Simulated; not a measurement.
# Zn2Cl2, PBEsol: a self-consistent calculation at fixed positions

Program: an electronic-structure code (development build), plane waves with its own PAW datasets. The cell is a known structure type with other elements put in, then strained and with its atoms displaced. It was generated, and needn't be a real material.

## Input

Lengths are in Å, energies in eV and positions fractional. Keys for the starting density, mixing and convergence are left out.

```yaml
crystal:
  lattice:
    - [0.004297, 4.03434, -0.041383]
    - [4.177513, 0.004297, -0.032374]
    - [2.130341, 2.069728, -5.019366]
  atoms:
    - { symbol: Zn, position: [0.110591, 0.093242, 0.72821] }
    - { symbol: Zn, position: [0.861335, 0.911955, 0.252361] }
    - { symbol: Cl, position: [0.332576, 0.420022, 0.27675] }
    - { symbol: Cl, position: [0.633862, 0.676476, 0.721242] }
kpoints:
  mp_grid: { grid: [5, 5, 4], shift: [0.0, 0.5, 0.5] }
magnetization:
  spin_polarized: false
scf:
  occupations: { method: gaussian, width: 0.0134 }
  lower_state_search: "off"
hamiltonian:
  pseudopotentials: { kind: paw }
  xc: pbesol
basis:
  ecutwfc: 420
```

## Result

- Free energy: -8685.4114 eV per cell, -2171.3529 eV per atom (its zero depends on the PAW datasets)
- Energy extrapolated to zero smearing: -8685.4114 eV per cell
- Valence electrons: 38
- k-points at the start of the run: 50
- Spin: not polarised

Electrons near each atom are the smooth valence density's integral over a sphere (radii in Å: Zn 1.40, Cl 1.28). The spheres may overlap, only waves up to 11 Å⁻¹ are summed, and the values aren't ionic charges.

| Atom | Electrons |
|---|---|
| Zn 1 | 11.06 |
| Zn 2 | 11.00 |
| Cl 3 | 6.21 |
| Cl 4 | 6.20 |

Long-wave Fourier components of the smooth valence density, as its integral over the cell times exp(-iG·r), in electrons:

| h k l | d, Å | Re | Im |
|---|---|---|---|
| 0 0 1 | 4.981 | -3.28 | -0.11 |
| 0 1 1 | 3.874 | 3.87 | 1.98 |
| 0 1 0 | 3.831 | 9.87 | 1.59 |
| 1 0 1 | 3.766 | 5.86 | 1.12 |
| 1 0 0 | 3.713 | 8.05 | 0.62 |
| 1 1 1 | 2.904 | 22.2 | 0.82 |
| 1 -1 0 | 2.899 | 22.1 | 4.31 |
| 0 1 2 | 2.619 | -9.12 | -2.97 |
| 1 0 2 | 2.590 | -7.48 | -2.04 |
| 0 1 -1 | 2.580 | -4.74 | -0.72 |
| 1 0 -1 | 2.539 | -6.66 | 0.17 |
| 1 1 2 | 2.537 | -6.21 | -0.87 |
| 1 -1 1 | 2.510 | 1.88 | 0.25 |
| 1 -1 -1 | 2.501 | -5.71 | -0.83 |

This state isn't known to be the ground state.
